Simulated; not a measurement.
# Se4Tl2Fe2, PBE +U: a self-consistent calculation at fixed positions

Program: an electronic-structure code (development build), plane waves with its own PAW datasets. The cell is strained, with displaced atoms. It was generated, and needn't be a real material.

## Input

Lengths are in Å, energies in eV and positions fractional. Keys for the starting density, mixing and convergence are left out.

```yaml
crystal:
  lattice:
    - [0.010691, 5.553281, -0.023303]
    - [6.015156, -2.764983, -0.095876]
    - [3.487896, 0.033143, -6.470025]
  atoms:
    - { symbol: Se, position: [0.530709, 0.057109, 0.701298] }
    - { symbol: Se, position: [0.459268, 0.908943, 0.30703] }
    - { symbol: Tl, position: [0.169292, 0.35523, 0.369002] }
    - { symbol: Tl, position: [0.809216, 0.636127, 0.62637] }
    - { symbol: Fe, position: [0.246589, 0.99417, 0.999885] }
    - { symbol: Fe, position: [0.74059, 0.989434, 0.001632] }
    - { symbol: Se, position: [0.16457, 0.360907, 0.898569] }
    - { symbol: Se, position: [0.83573, 0.655853, 0.086514] }
kpoints:
  mp_grid: { grid: [4, 4, 3], shift: [0.0, 0.5, 0.0] }
magnetization:
  spin_polarized: true
scf:
  occupations: { method: fermi_dirac, width: 0.0179 }
hamiltonian:
  pseudopotentials: { kind: paw }
  xc: pbe
  hubbard:
    projectors: all-electron-ortho-atomic
    sites:
      - { species: Fe, l: d, u_eff: 4.24 }
      - { species: Se, l: p, u_eff: 0.0 }
    v: [{ species: [Fe, Se], l: [d, p], v: 0.64, r_cut: 2.708 }]
basis:
  ecutwfc: 420
```

## Result

- Free energy: -53724.3575 eV per cell, -6715.5447 eV per atom (its zero depends on the PAW datasets)
- Energy extrapolated to zero smearing: -53724.3575 eV per cell
- Valence electrons: 122
- k-points at the start of the run: 24
- Spin: collinear
- Total spin moment of the cell: about 0.0 μB

Electrons near each atom are the smooth valence density's integral over a sphere (radii in Å: Se 1.40, Tl 1.40, Fe 1.40). The spheres may overlap, only waves up to 11 Å⁻¹ are summed, and the values aren't ionic charges. The spin moments are the program's own, from other spheres that don't overlap.

| Atom | Electrons | Spin moment, μB |
|---|---|---|
| Se 1 | 14.97 | 0.00 |
| Se 2 | 14.97 | 0.01 |
| Tl 3 | 11.13 | 0.00 |
| Tl 4 | 11.12 | 0.00 |
| Fe 5 | 15.50 | -3.33 |
| Fe 6 | 15.53 | 3.34 |
| Se 7 | 15.01 | 0.01 |
| Se 8 | 15.14 | -0.01 |

Long-wave Fourier components of the smooth valence density, as its integral over the cell times exp(-iG·r), in electrons:

| h k l | d, Å | Re | Im |
|---|---|---|---|
| 0 0 1 | 6.407 | 28.6 | 1.03 |
| 0 1 1 | 5.633 | 28.1 | 1.52 |
| 0 1 0 | 5.248 | 23.0 | 4.60 |
| 1 -1 0 | 4.910 | -7.73 | 2.90 |
| 1 0 0 | 4.907 | -4.72 | -0.32 |
| 1 0 1 | 4.435 | 8.59 | -0.36 |
| 1 -1 -1 | 4.397 | 6.27 | -0.45 |
| 0 1 2 | 3.641 | 26.5 | 1.02 |
| 1 -1 1 | 3.536 | 13.9 | -1.46 |
| 1 0 -1 | 3.515 | 16.5 | 1.06 |
| 0 1 -1 | 3.337 | 0.85 | 1.54 |
| 1 1 1 | 3.256 | -16.3 | 0.57 |
| 1 -2 -1 | 3.242 | -17.1 | 0.04 |
| 0 0 2 | 3.203 | 13.4 | 1.49 |

This state isn't known to be the ground state.
